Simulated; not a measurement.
# Nd2Cu2B2, a composed functional: a self-consistent calculation at fixed positions

Program: an electronic-structure code (development build), plane waves with its own PAW datasets. The cell is a known structure type with other elements put in, at an estimated volume. It was generated, and needn't be a real material.

## Input

Lengths are in Å, energies in eV and positions fractional. Keys for the starting density, mixing and convergence are left out.

```yaml
crystal:
  lattice:
    - [4.014878, 0.0, 0.0]
    - [-2.007439, 3.476989, 0.0]
    - [0.0, 0.0, 7.459471]
  atoms:
    - { symbol: Nd, position: [0.0, 0.0, 0.0] }
    - { symbol: Nd, position: [0.0, 0.0, 0.5] }
    - { symbol: Cu, position: [0.3333, 0.6667, 0.25] }
    - { symbol: Cu, position: [0.6666, 0.3333, 0.75] }
    - { symbol: B, position: [0.3333, 0.6667, 0.75] }
    - { symbol: B, position: [0.6666, 0.3333, 0.25] }
kpoints:
  mp_grid: { grid: [5, 5, 3], shift: [0.0, 0.0, 0.0] }
magnetization:
  spin_polarized: false
scf:
  occupations: { method: gaussian, width: 0.0122 }
  lower_state_search: "off"
hamiltonian:
  pseudopotentials: { kind: paw }
  xc:
    exchange: { pbe: { weight: 1.0, kappa: 0.986, mu: 0.2145 } }
    correlation: lda
basis:
  ecutwfc: 420
```

## Result

- Free energy: -28425.7273 eV per cell, -4737.6212 eV per atom (its zero depends on the PAW datasets)
- Energy extrapolated to zero smearing: -28425.7262 eV per cell
- Valence electrons: 72
- k-points at the start of the run: 18
- Spin: not polarised

Electrons near each atom are the smooth valence density's integral over a sphere (radii in Å: Nd 1.40, Cu 1.40, B 1.15). The spheres may overlap, only waves up to 11 Å⁻¹ are summed, and the values aren't ionic charges.

| Atom | Electrons |
|---|---|
| Nd 1 | 11.53 |
| Nd 2 | 11.53 |
| Cu 3 | 18.69 |
| Cu 4 | 18.69 |
| B 5 | 2.54 |
| B 6 | 2.54 |

Long-wave Fourier components of the smooth valence density, as its integral over the cell times exp(-iG·r), in electrons:

| h k l | d, Å | Re | Im |
|---|---|---|---|
| 0 0 2 | 3.730 | -18.9 | 0.00 |
| 0 1 0 | 3.477 | -1.77 | 0.00 |
| 1 0 0 | 3.477 | -1.78 | -0.01 |
| 1 -1 0 | 3.477 | -1.78 | -0.01 |
| 0 1 1 | 3.151 | 23.1 | 0.00 |
| 0 1 -1 | 3.151 | -23.1 | 0.00 |
| 1 0 1 | 3.151 | -23.1 | -0.01 |
| 1 0 -1 | 3.151 | 23.1 | 0.01 |
| 1 -1 1 | 3.151 | 23.1 | 0.01 |
| 1 -1 -1 | 3.151 | -23.1 | -0.01 |
| 0 1 2 | 2.543 | 24.8 | 0.00 |
| 0 1 -2 | 2.543 | 24.8 | 0.00 |
| 1 0 2 | 2.543 | 24.8 | 0.00 |
| 1 0 -2 | 2.543 | 24.8 | 0.00 |

A later search on this cell and these settings reached a state 15 meV per atom lower, so the state above isn't the ground state.
